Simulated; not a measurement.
# I2Zn2O8H2, r2SCAN: a self-consistent calculation at fixed positions

Program: an electronic-structure code (development build), plane waves with its own PAW datasets. The cell is strained, with displaced atoms. It was generated, and needn't be a real material.

## Input

Lengths are in Å, energies in eV and positions fractional. Keys for the starting density, mixing and convergence are left out.

```yaml
crystal:
  lattice:
    - [4.927922, -0.060266, 0.033741]
    - [2.536377, -5.632389, -0.015893]
    - [-0.043462, -0.036937, -6.31939]
  atoms:
    - { symbol: I, position: [0.786234, 0.372562, 0.650349] }
    - { symbol: I, position: [0.173275, 0.613415, 0.139817] }
    - { symbol: Zn, position: [0.47532, 0.01861, 0.884526] }
    - { symbol: Zn, position: [0.48283, 0.996209, 0.423097] }
    - { symbol: O, position: [0.679915, 0.127341, 0.629199] }
    - { symbol: O, position: [0.799704, 0.888774, 0.144702] }
    - { symbol: O, position: [0.055913, 0.310385, 0.424761] }
    - { symbol: O, position: [0.358331, 0.683322, 0.946066] }
    - { symbol: O, position: [0.58806, 0.310084, 0.414705] }
    - { symbol: O, position: [0.910384, 0.687851, 0.923751] }
    - { symbol: O, position: [0.203103, 0.190519, 0.130722] }
    - { symbol: O, position: [0.38136, 0.83034, 0.657483] }
    - { symbol: H, position: [0.051559, 0.305721, 0.147554] }
    - { symbol: H, position: [0.383925, 0.673968, 0.621404] }
kpoints:
  mp_grid: { grid: [4, 3, 3], shift: [0.5, 0.5, 0.5] }
magnetization:
  spin_polarized: false
scf:
  occupations: { method: fermi_dirac }
  lower_state_search: "off"
hamiltonian:
  pseudopotentials: { kind: paw }
  xc: r2scan
basis:
  ecutwfc: 500
```

## Result

- Free energy: -26262.6415 eV per cell, -1875.9030 eV per atom (its zero depends on the PAW datasets)
- Energy extrapolated to zero smearing: -26262.5504 eV per cell
- Valence electrons: 108
- k-points at the start of the run: 18
- Spin: not polarised

Electrons near each atom are the smooth valence density's integral over a sphere (radii in Å: I 1.40, Zn 1.40, O 0.95, H 0.66). The spheres may overlap, only waves up to 11 Å⁻¹ are summed, and the values aren't ionic charges.

| Atom | Electrons |
|---|---|
| I 1 | 15.89 |
| I 2 | 16.31 |
| Zn 3 | 11.23 |
| Zn 4 | 11.38 |
| O 5 | 5.84 |
| O 6 | 5.69 |
| O 7 | 5.71 |
| O 8 | 5.88 |
| O 9 | 5.71 |
| O 10 | 5.80 |
| O 11 | 6.00 |
| O 12 | 5.85 |
| H 13 | 1.66 |
| H 14 | 1.02 |

Long-wave Fourier components of the smooth valence density, as its integral over the cell times exp(-iG·r), in electrons:

| h k l | d, Å | Re | Im |
|---|---|---|---|
| 0 0 1 | 6.319 | -0.03 | 1.92 |
| 0 1 0 | 5.601 | 4.31 | -2.78 |
| 1 1 0 | 4.552 | -11.2 | 1.32 |
| 1 0 0 | 4.468 | -11.8 | -1.40 |
| 0 1 1 | 4.216 | -0.06 | 26.9 |
| 0 1 -1 | 4.167 | -5.29 | 22.0 |
| 1 1 -1 | 3.708 | -23.6 | 7.98 |
| 1 1 1 | 3.679 | 10.3 | 23.3 |
| 1 0 -1 | 3.679 | 25.3 | -6.06 |
| 1 0 1 | 3.619 | -6.21 | -26.6 |
| 0 0 2 | 3.159 | 8.11 | -8.82 |
| 1 2 0 | 3.013 | -36.7 | 1.24 |
| 1 -1 0 | 2.940 | -35.8 | 1.25 |
| 0 2 0 | 2.800 | -0.42 | -1.19 |

This state isn't known to be the ground state.
